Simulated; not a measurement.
# SbYbPd, PBE: a self-consistent calculation at fixed positions

Program: an electronic-structure code (development build), plane waves with its own PAW datasets. The cell matches entry 7222617 of the Crystallography Open Database, at 0.986 times its volume per atom.

## Input

Lengths are in Å, energies in eV and positions fractional. Keys for the starting density, mixing and convergence are left out.

```yaml
crystal:
  lattice:
    - [0.0, 3.21225344, 3.21225344]
    - [3.21225344, 0.0, 3.21225344]
    - [3.21225344, 3.21225344, 0.0]
  atoms:
    - { symbol: Sb, position: [0.5, 0.5, 0.5] }
    - { symbol: Yb, position: [0.0, 0.0, 0.0] }
    - { symbol: Pd, position: [0.25, 0.25, 0.25] }
kpoints:
  mp_grid: { grid: [5, 5, 5], shift: [0.0, 0.0, 0.0] }
magnetization:
  spin_polarized: true
scf:
  occupations: { method: fermi_dirac, width: 0.0411 }
hamiltonian:
  pseudopotentials: { kind: paw }
  xc: pbe
basis:
  ecutwfc: 420
```

## Result

- Free energy: -27254.8823 eV per cell, -9084.9608 eV per atom (its zero depends on the PAW datasets)
- Energy extrapolated to zero smearing: -27254.8623 eV per cell
- Valence electrons: 57
- k-points at the start of the run: 10
- Spin: collinear
- Total spin moment of the cell: about -0.3 μB

Electrons near each atom are the smooth valence density's integral over a sphere (radii in Å: Sb 1.40, Yb 1.40, Pd 1.40). The spheres may overlap, only waves up to 11 Å⁻¹ are summed, and the values aren't ionic charges. The spin moments are the program's own, from other spheres that don't overlap.

| Atom | Electrons | Spin moment, μB |
|---|---|---|
| Sb 1 | 13.26 | 0.00 |
| Yb 2 | 22.17 | -0.27 |
| Pd 3 | 17.55 | -0.01 |

Long-wave Fourier components of the smooth valence density, as its integral over the cell times exp(-iG·r), in electrons:

| h k l | d, Å | Re | Im |
|---|---|---|---|
| 0 0 1 | 3.709 | 7.94 | -13.5 |
| 0 1 0 | 3.709 | 7.94 | -13.5 |
| 1 0 0 | 3.709 | 7.94 | -13.5 |
| 1 1 1 | 3.709 | 7.94 | 13.5 |
| 0 1 1 | 3.212 | 14.2 | 0.00 |
| 1 0 1 | 3.212 | 14.2 | 0.00 |
| 1 1 0 | 3.212 | 14.2 | 0.00 |
| 0 1 -1 | 2.271 | 29.0 | 0.00 |
| 1 0 -1 | 2.271 | 29.0 | 0.00 |
| 1 1 2 | 2.271 | 29.0 | 0.00 |
| 1 2 1 | 2.271 | 29.0 | 0.00 |
| 1 -1 0 | 2.271 | 29.0 | 0.00 |
| 2 1 1 | 2.271 | 29.0 | 0.00 |
| 0 1 2 | 1.937 | 5.88 | 6.96 |

This state isn't known to be the ground state.
